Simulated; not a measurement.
# BrNC7H4, a composed functional: a self-consistent calculation at fixed positions

Program: an electronic-structure code (development build), plane waves with its own PAW datasets. The cell is strained, with displaced atoms. It was generated, and needn't be a real material.

## Input

Lengths are in Å, energies in eV and positions fractional. Keys for the starting density, mixing and convergence are left out.

```yaml
crystal:
  lattice:
    - [4.729955, 4.351843, 0.025009]
    - [4.691542, -4.30907, 0.063732]
    - [-0.017456, 0.018803, -4.09083]
  atoms:
    - { symbol: Br, position: [0.119482, 0.106143, 0.002467] }
    - { symbol: "N", position: [0.756879, 0.792335, 0.827929] }
    - { symbol: C, position: [0.267705, 0.283932, 0.185888] }
    - { symbol: C, position: [0.469238, 0.20015, 0.312706] }
    - { symbol: C, position: [0.20258, 0.467518, 0.296845] }
    - { symbol: H, position: [0.556314, 0.041205, 0.246823] }
    - { symbol: H, position: [0.040492, 0.547205, 0.197562] }
    - { symbol: C, position: [0.598259, 0.338535, 0.436299] }
    - { symbol: C, position: [0.322333, 0.601187, 0.444251] }
    - { symbol: H, position: [0.785204, 0.254123, 0.576713] }
    - { symbol: H, position: [0.261997, 0.778403, 0.520831] }
    - { symbol: C, position: [0.532242, 0.544296, 0.55529] }
    - { symbol: C, position: [0.644644, 0.670112, 0.670904] }
kpoints:
  mp_grid: { grid: [3, 3, 5], shift: [0.0, 0.0, 0.0] }
magnetization:
  spin_polarized: false
scf:
  occupations: { method: fermi_dirac }
  lower_state_search: "off"
hamiltonian:
  pseudopotentials: { kind: paw }
  xc: { exchange: r2scan, correlation: pbesol }
basis:
  ecutwfc: 500
```

## Result

- Free energy: -5011.5717 eV per cell, -385.5055 eV per atom (its zero depends on the PAW datasets)
- Energy extrapolated to zero smearing: -5011.5717 eV per cell
- Valence electrons: 44
- k-points at the start of the run: 23
- Spin: not polarised

Electrons near each atom are the smooth valence density's integral over a sphere (radii in Å: Br 1.40, N 1.02, C 1.06, H 0.66). The spheres may overlap, only waves up to 11 Å⁻¹ are summed, and the values aren't ionic charges.

| Atom | Electrons |
|---|---|
| Br 1 | 6.52 |
| N 2 | 5.01 |
| C 3 | 4.90 |
| C 4 | 4.64 |
| C 5 | 4.97 |
| H 6 | 0.80 |
| H 7 | 0.76 |
| C 8 | 4.47 |
| C 9 | 4.62 |
| H 10 | 0.61 |
| H 11 | 0.76 |
| C 12 | 5.18 |
| C 13 | 4.99 |

Long-wave Fourier components of the smooth valence density, as its integral over the cell times exp(-iG·r), in electrons:

| h k l | d, Å | Re | Im |
|---|---|---|---|
| 1 0 0 | 6.405 | -8.26 | -4.35 |
| 0 1 0 | 6.347 | -6.96 | -3.41 |
| 1 1 0 | 4.710 | -1.87 | 2.08 |
| 1 -1 0 | 4.330 | 13.0 | 1.65 |
| 0 0 1 | 4.090 | -5.41 | -4.39 |
| 0 1 -1 | 3.463 | 20.1 | -3.86 |
| 1 0 -1 | 3.451 | 20.5 | -2.32 |
| 1 0 1 | 3.443 | -1.26 | -0.28 |
| 0 1 1 | 3.413 | -1.26 | 0.86 |
| 2 0 0 | 3.202 | -4.65 | -6.79 |
| 0 2 0 | 3.174 | -3.93 | -4.61 |
| 1 1 -1 | 3.110 | -15.6 | -4.07 |
| 1 1 1 | 3.068 | -0.63 | -2.01 |
| 1 -1 1 | 2.987 | 2.81 | 5.04 |

This state isn't known to be the ground state.
